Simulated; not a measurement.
# Er2N2, a composed functional: a self-consistent calculation at fixed positions

Program: an electronic-structure code (development build), plane waves with its own PAW datasets. The cell matches entry 9008628 of the Crystallography Open Database, at 1.033 times its volume per atom.

## Input

Lengths are in Å, energies in eV and positions fractional. Keys for the starting density, mixing and convergence are left out.

```yaml
crystal:
  lattice:
    - [2.446071, 2.446071, 4.892142]
    - [-2.446071, 2.446071, 0.0]
    - [2.446071, 2.446071, 0.0]
  atoms:
    - { symbol: Er, position: [0.0, 0.0, 0.0], spin: 3.0 }
    - { symbol: Er, position: [0.5, 0.5, 0.0], spin: -3.0 }
    - { symbol: "N", position: [0.0, 0.5, 0.5] }
    - { symbol: "N", position: [0.5, 0.0, 0.5] }
kpoints:
  mp_grid: { grid: [4, 5, 6], shift: [0.0, 0.0, 0.0] }
magnetization:
  spin_polarized: true
scf:
  occupations: { method: fermi_dirac }
hamiltonian:
  pseudopotentials: { kind: paw }
  xc:
    exchange: { pbe: { weight: 1.0, kappa: 0.627, mu: 0.1622 } }
    correlation: lda
basis:
  ecutwfc: 420
```

## Result

- Free energy: -24954.1208 eV per cell, -6238.5302 eV per atom (its zero depends on the PAW datasets)
- Energy extrapolated to zero smearing: -24954.0684 eV per cell
- Valence electrons: 54
- k-points at the start of the run: 62 (the crystal's symmetry wasn't imposed)
- Spin: collinear
- Total spin moment of the cell: about 0.0 μB

Electrons near each atom are the smooth valence density's integral over a sphere (radii in Å: Er 1.40, N 1.02). The spheres may overlap, only waves up to 11 Å⁻¹ are summed, and the values aren't ionic charges. The spin moments are the program's own, from other spheres that don't overlap.

| Atom | Electrons | Spin moment, μB |
|---|---|---|
| Er 1 | 20.03 | 2.78 |
| Er 2 | 20.03 | -2.78 |
| N 3 | 4.84 | 0.02 |
| N 4 | 4.84 | -0.02 |

Long-wave Fourier components of the smooth valence density, as its integral over the cell times exp(-iG·r), in electrons:

| h k l | d, Å | Re | Im |
|---|---|---|---|
| 0 0 1 | 2.825 | 21.1 | 0.00 |
| 1 1 0 | 2.825 | 21.1 | 0.00 |
| 1 -1 0 | 2.825 | 21.1 | 0.00 |
| 2 0 1 | 2.825 | 21.1 | 0.00 |
| 1 1 1 | 2.446 | 30.6 | 0.00 |
| 1 -1 1 | 2.446 | 30.6 | 0.00 |
| 2 0 0 | 2.446 | 30.6 | 0.00 |
| 0 2 0 | 1.730 | 19.7 | 0.00 |
| 1 1 -1 | 1.730 | 19.7 | 0.00 |
| 1 -1 -1 | 1.730 | 19.7 | 0.00 |
| 2 0 2 | 1.730 | 19.7 | 0.00 |
| 3 1 1 | 1.730 | 19.7 | 0.00 |
| 3 -1 1 | 1.730 | 19.7 | 0.00 |
| 0 2 1 | 1.475 | 10.9 | 0.00 |

This state isn't known to be the ground state. An open f shell has many self-consistent states, and a run often ends in a higher one.
